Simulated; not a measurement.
# O8Cd4Sn2, r2SCAN: a self-consistent calculation at fixed positions

Program: an electronic-structure code (development build), plane waves with its own PAW datasets. The cell is a slab in vacuum. It was generated, and needn't be a real material.

## Input

Lengths are in Å, energies in eV and positions fractional. Keys for the starting density, mixing and convergence are left out.

```yaml
crystal:
  lattice:
    - [11.599186, 0.0, 0.0]
    - [0.004323, -3.293951, 0.0]
    - [0.0, 0.0, 20.67430466]
  atoms:
    - { symbol: O, position: [0.730089, 0.993447, 0.42547617] }
    - { symbol: O, position: [0.512478, 0.005581, 0.57385486] }
    - { symbol: O, position: [0.943981, 0.042777, 0.51791106] }
    - { symbol: O, position: [0.291406, 0.999347, 0.48983191] }
    - { symbol: Cd, position: [0.895115, 0.531706, 0.58886163] }
    - { symbol: Cd, position: [0.355816, 0.491661, 0.41113837] }
    - { symbol: Cd, position: [0.876554, 0.506116, 0.4336821] }
    - { symbol: Cd, position: [0.358665, 0.49925, 0.56443367] }
    - { symbol: Sn, position: [0.117937, 0.996843, 0.50294441] }
    - { symbol: Sn, position: [0.620594, 0.004112, 0.50173686] }
    - { symbol: O, position: [0.128837, 0.545721, 0.56560264] }
    - { symbol: O, position: [0.111988, 0.505729, 0.43936876] }
    - { symbol: O, position: [0.707725, 0.521991, 0.54038611] }
    - { symbol: O, position: [0.533817, 0.508624, 0.46102669] }
kpoints:
  mp_grid: { grid: [2, 6, 1], shift: [0.5, 0.5, 0.0] }
magnetization:
  spin_polarized: false
scf:
  occupations: { method: fermi_dirac }
  lower_state_search: "off"
hamiltonian:
  pseudopotentials: { kind: paw }
  xc: r2scan
efield:
  axis: 3
  dipole_correction: true
basis:
  ecutwfc: 500
```

## Result

- Free energy: -49690.8528 eV per cell, -3549.3466 eV per atom (its zero depends on the PAW datasets)
- Energy extrapolated to zero smearing: -49690.7760 eV per cell
- Valence electrons: 156
- k-points at the start of the run: 6
- Spin: not polarised

Electrons near each atom are the smooth valence density's integral over a sphere (radii in Å: O 0.95, Cd 1.40, Sn 1.40). The spheres may overlap, only waves up to 11 Å⁻¹ are summed, and the values aren't ionic charges.

| Atom | Electrons |
|---|---|
| O 1 | 5.57 |
| O 2 | 5.60 |
| O 3 | 5.67 |
| O 4 | 5.66 |
| Cd 5 | 18.52 |
| Cd 6 | 18.46 |
| Cd 7 | 18.45 |
| Cd 8 | 18.47 |
| Sn 9 | 12.71 |
| Sn 10 | 12.74 |
| O 11 | 5.67 |
| O 12 | 5.63 |
| O 13 | 5.66 |
| O 14 | 5.65 |

Long-wave Fourier components of the smooth valence density, as its integral over the cell times exp(-iG·r), in electrons:

| h k l | d, Å | Re | Im |
|---|---|---|---|
| 0 0 1 | 20.674 | -143 | 0.68 |
| 1 0 0 | 11.599 | 3.63 | -3.06 |
| 0 0 2 | 10.337 | 107 | -1.35 |
| 1 0 1 | 10.116 | -4.90 | 6.10 |
| 1 0 -1 | 10.116 | -1.42 | -0.57 |
| 1 0 2 | 7.717 | 3.53 | -6.38 |
| 1 0 -2 | 7.717 | 0.32 | 2.39 |
| 0 0 3 | 6.891 | -58.6 | 1.98 |
| 1 0 3 | 5.925 | 0.80 | 3.17 |
| 1 0 -3 | 5.925 | -1.51 | -1.09 |
| 2 0 0 | 5.800 | -0.92 | 32.9 |
| 2 0 1 | 5.584 | 1.33 | -20.2 |
| 2 0 -1 | 5.584 | 0.19 | -32.1 |
| 0 0 4 | 5.169 | 11.6 | -2.51 |

This state isn't known to be the ground state.
